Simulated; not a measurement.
# Ho6O9, r2SCAN: a self-consistent calculation at fixed positions

Program: an electronic-structure code (development build), plane waves with its own PAW datasets. The cell is a known structure type with other elements put in, at an estimated volume. It was generated, and needn't be a real material.

## Input

Lengths are in Å, energies in eV and positions fractional. Keys for the starting density, mixing and convergence are left out.

```yaml
crystal:
  lattice:
    - [0.0, 3.454156, 0.0]
    - [6.852631, -1.727078, 0.0]
    - [1.493288, 0.0, -8.383274]
  atoms:
    - { symbol: Ho, position: [0.6349, 0.2698, 0.5114] }
    - { symbol: Ho, position: [0.3651, 0.7302, 0.4886] }
    - { symbol: Ho, position: [0.6901, 0.3802, 0.8616] }
    - { symbol: Ho, position: [0.3099, 0.6198, 0.1384] }
    - { symbol: Ho, position: [0.9666, 0.9332, 0.8129] }
    - { symbol: Ho, position: [0.0334, 0.0668, 0.1871] }
    - { symbol: O, position: [0.128, 0.256, 0.724] }
    - { symbol: O, position: [0.872, 0.744, 0.276] }
    - { symbol: O, position: [0.827, 0.654, 0.976] }
    - { symbol: O, position: [0.173, 0.346, 0.024] }
    - { symbol: O, position: [0.793, 0.586, 0.627] }
    - { symbol: O, position: [0.207, 0.414, 0.373] }
    - { symbol: O, position: [0.478, 0.956, 0.665] }
    - { symbol: O, position: [0.522, 0.044, 0.335] }
    - { symbol: O, position: [0.5, 0.0, 0.0] }
kpoints:
  mp_grid: { grid: [5, 3, 2], shift: [0.0, 0.5, 0.0] }
magnetization:
  spin_polarized: false
scf:
  occupations: { method: fermi_dirac }
  lower_state_search: standard
hamiltonian:
  pseudopotentials: { kind: paw }
  xc: r2scan
basis:
  ecutwfc: 500
```

## Result

- Free energy: -73113.4988 eV per cell, -4874.2333 eV per atom (its zero depends on the PAW datasets)
- Energy extrapolated to zero smearing: -73112.5372 eV per cell
- Valence electrons: 180
- k-points at the start of the run: 16
- Spin: not polarised

Electrons near each atom are the smooth valence density's integral over a sphere (radii in Å: Ho 1.40, O 0.95). The spheres may overlap, only waves up to 11 Å⁻¹ are summed, and the values aren't ionic charges.

| Atom | Electrons |
|---|---|
| Ho 1 | 18.98 |
| Ho 2 | 18.98 |
| Ho 3 | 19.10 |
| Ho 4 | 19.10 |
| Ho 5 | 19.19 |
| Ho 6 | 19.19 |
| O 7 | 5.74 |
| O 8 | 5.74 |
| O 9 | 5.81 |
| O 10 | 5.81 |
| O 11 | 5.74 |
| O 12 | 5.74 |
| O 13 | 5.80 |
| O 14 | 5.80 |
| O 15 | 5.67 |

Long-wave Fourier components of the smooth valence density, as its integral over the cell times exp(-iG·r), in electrons:

| h k l | d, Å | Re | Im |
|---|---|---|---|
| 0 0 1 | 8.383 | 2.69 | 0.00 |
| 0 1 0 | 6.746 | 2.21 | 0.00 |
| 0 1 1 | 5.774 | 11.7 | 0.00 |
| 0 1 -1 | 4.856 | -9.55 | 0.00 |
| 0 0 2 | 4.192 | 3.84 | 0.00 |
| 0 1 2 | 3.878 | -15.3 | 0.00 |
| 0 2 0 | 3.373 | -2.27 | 0.00 |
| 1 0 0 | 3.346 | -2.14 | 0.00 |
| 1 -1 0 | 3.346 | -2.15 | 0.00 |
| 0 2 1 | 3.339 | -7.86 | 0.00 |
| 0 1 -2 | 3.310 | -31.7 | 0.00 |
| 1 0 1 | 3.155 | -2.72 | 0.00 |
| 1 -1 -1 | 3.155 | -2.71 | 0.00 |
| 1 0 -1 | 3.062 | 49.7 | 0.00 |

This state isn't known to be the ground state.
